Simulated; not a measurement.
# Cl6Sc2, PBE: a self-consistent calculation at fixed positions

Program: an electronic-structure code (development build), plane waves with its own PAW datasets. The cell is strained, with displaced atoms. It was generated, and needn't be a real material.

## Input

Lengths are in Å, energies in eV and positions fractional. Keys for the starting density, mixing and convergence are left out.

```yaml
crystal:
  lattice:
    - [3.324737, 5.524335, 0.105831]
    - [-3.034963, 5.357033, 0.109436]
    - [-0.099938, -3.511741, 5.851713]
  atoms:
    - { symbol: Cl, position: [0.036333, 0.402939, 0.226605] }
    - { symbol: Cl, position: [0.766189, 0.076223, 0.250423] }
    - { symbol: Cl, position: [0.444322, 0.726931, 0.197472] }
    - { symbol: Cl, position: [0.910021, 0.632609, 0.749864] }
    - { symbol: Cl, position: [0.230019, 0.982795, 0.785738] }
    - { symbol: Cl, position: [0.566536, 0.255227, 0.759217] }
    - { symbol: Sc, position: [0.363188, 0.317416, 0.030357] }
    - { symbol: Sc, position: [0.650857, 0.680001, 0.960846] }
kpoints:
  mp_grid: { grid: [4, 4, 3], shift: [0.5, 0.5, 0.0] }
magnetization:
  spin_polarized: false
scf:
  occupations: { method: fermi_dirac }
  lower_state_search: "off"
hamiltonian:
  pseudopotentials: { kind: paw }
  xc: pbe
basis:
  ecutwfc: 420
```

## Result

- Free energy: -10764.3663 eV per cell, -1345.5458 eV per atom (its zero depends on the PAW datasets)
- Energy extrapolated to zero smearing: -10764.3663 eV per cell
- Valence electrons: 64
- k-points at the start of the run: 24
- Spin: not polarised

Electrons near each atom are the smooth valence density's integral over a sphere (radii in Å: Cl 1.28, Sc 1.40). The spheres may overlap, only waves up to 11 Å⁻¹ are summed, and the values aren't ionic charges.

| Atom | Electrons |
|---|---|
| Cl 1 | 6.19 |
| Cl 2 | 6.22 |
| Cl 3 | 6.29 |
| Cl 4 | 6.20 |
| Cl 5 | 6.28 |
| Cl 6 | 6.23 |
| Sc 7 | 9.57 |
| Sc 8 | 9.53 |

Long-wave Fourier components of the smooth valence density, as the integral over the cell of the density times exp(-iG·r), in electrons:

| h k l | d, Å | Re | Im |
|---|---|---|---|
| 0 0 1 | 5.920 | 22.1 | 0.71 |
| 1 0 0 | 5.382 | -9.61 | 2.67 |
| 0 1 0 | 5.164 | -6.03 | -1.17 |
| 1 1 -1 | 5.138 | -6.98 | 0.00 |
| 1 1 0 | 4.717 | -8.69 | -0.91 |
| 1 0 -1 | 4.708 | -10.6 | -0.62 |
| 0 1 -1 | 4.547 | -3.46 | -0.56 |
| 1 0 1 | 3.514 | -9.62 | -1.78 |
| 0 1 1 | 3.457 | -7.81 | 1.87 |
| 1 1 -2 | 3.373 | -8.00 | 0.16 |
| 2 1 -1 | 3.220 | 1.33 | -0.50 |
| 1 -1 0 | 3.176 | 5.93 | -1.75 |
| 1 2 -1 | 3.077 | -1.21 | 1.52 |
| 1 1 1 | 3.028 | -4.79 | -3.23 |

This state isn't known to be the ground state.
